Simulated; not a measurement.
# O, PBE: a self-consistent calculation at fixed positions

Program: an electronic-structure code (development build), plane waves with its own PAW datasets. The system is an isolated atom, molecule or cluster in a periodic box.

## Input

Lengths are in Å, energies in eV and positions fractional. Keys for the starting density, mixing and convergence are left out.

```yaml
crystal:
  lattice:
    - [11.393383, 0.0, 0.0]
    - [0.0, 11.912333, 0.0]
    - [0.0, 0.0, 11.051851]
  atoms:
    - { symbol: O, position: [0.07284, 0.221245, 0.52293] }
kpoints:
  mp_grid: { grid: [1, 1, 1], shift: [0.0, 0.0, 0.0] }
magnetization:
  spin_polarized: false
scf:
  occupations: { method: methfessel_paxton, width: 0.1552 }
  lower_state_search: "off"
hamiltonian:
  pseudopotentials: { kind: paw }
  xc: pbe
basis:
  ecutwfc: 420
```

## Result

- Free energy: -560.0733 eV per cell, -560.0733 eV per atom (its zero depends on the PAW datasets)
- Energy extrapolated to zero smearing: -560.0443 eV per cell
- Valence electrons: 6
- k-points at the start of the run: 1
- Spin: not polarised

Electrons near each atom are the smooth valence density's integral over a sphere (radii in Å: O 0.95). The spheres may overlap, only waves up to 11 Å⁻¹ are summed, and the values aren't ionic charges.

| Atom | Electrons |
|---|---|
| O 1 | 5.00 |

Long-wave Fourier components of the smooth valence density, as its integral over the cell times exp(-iG·r), in electrons:

| h k l | d, Å | Re | Im |
|---|---|---|---|
| 0 1 0 | 11.912 | 1.05 | -5.76 |
| 1 0 0 | 11.393 | 5.24 | -2.58 |
| 0 0 1 | 11.052 | -5.77 | 0.84 |
| 1 1 0 | 8.234 | -1.56 | -5.48 |
| 1 -1 0 | 8.234 | 3.39 | 4.57 |
| 0 1 1 | 8.102 | -0.21 | 5.68 |
| 0 1 -1 | 8.102 | -1.81 | 5.39 |
| 1 0 1 | 7.933 | -4.68 | 3.21 |
| 1 0 -1 | 7.933 | -5.39 | 1.75 |
| 1 1 1 | 6.603 | 2.26 | 5.05 |
| 1 1 -1 | 6.603 | 0.73 | 5.49 |
| 1 -1 1 | 6.603 | -3.90 | -3.93 |
| 1 -1 -1 | 6.603 | -2.63 | -4.87 |
| 0 2 0 | 5.956 | -5.08 | -1.92 |

This state isn't known to be the ground state.
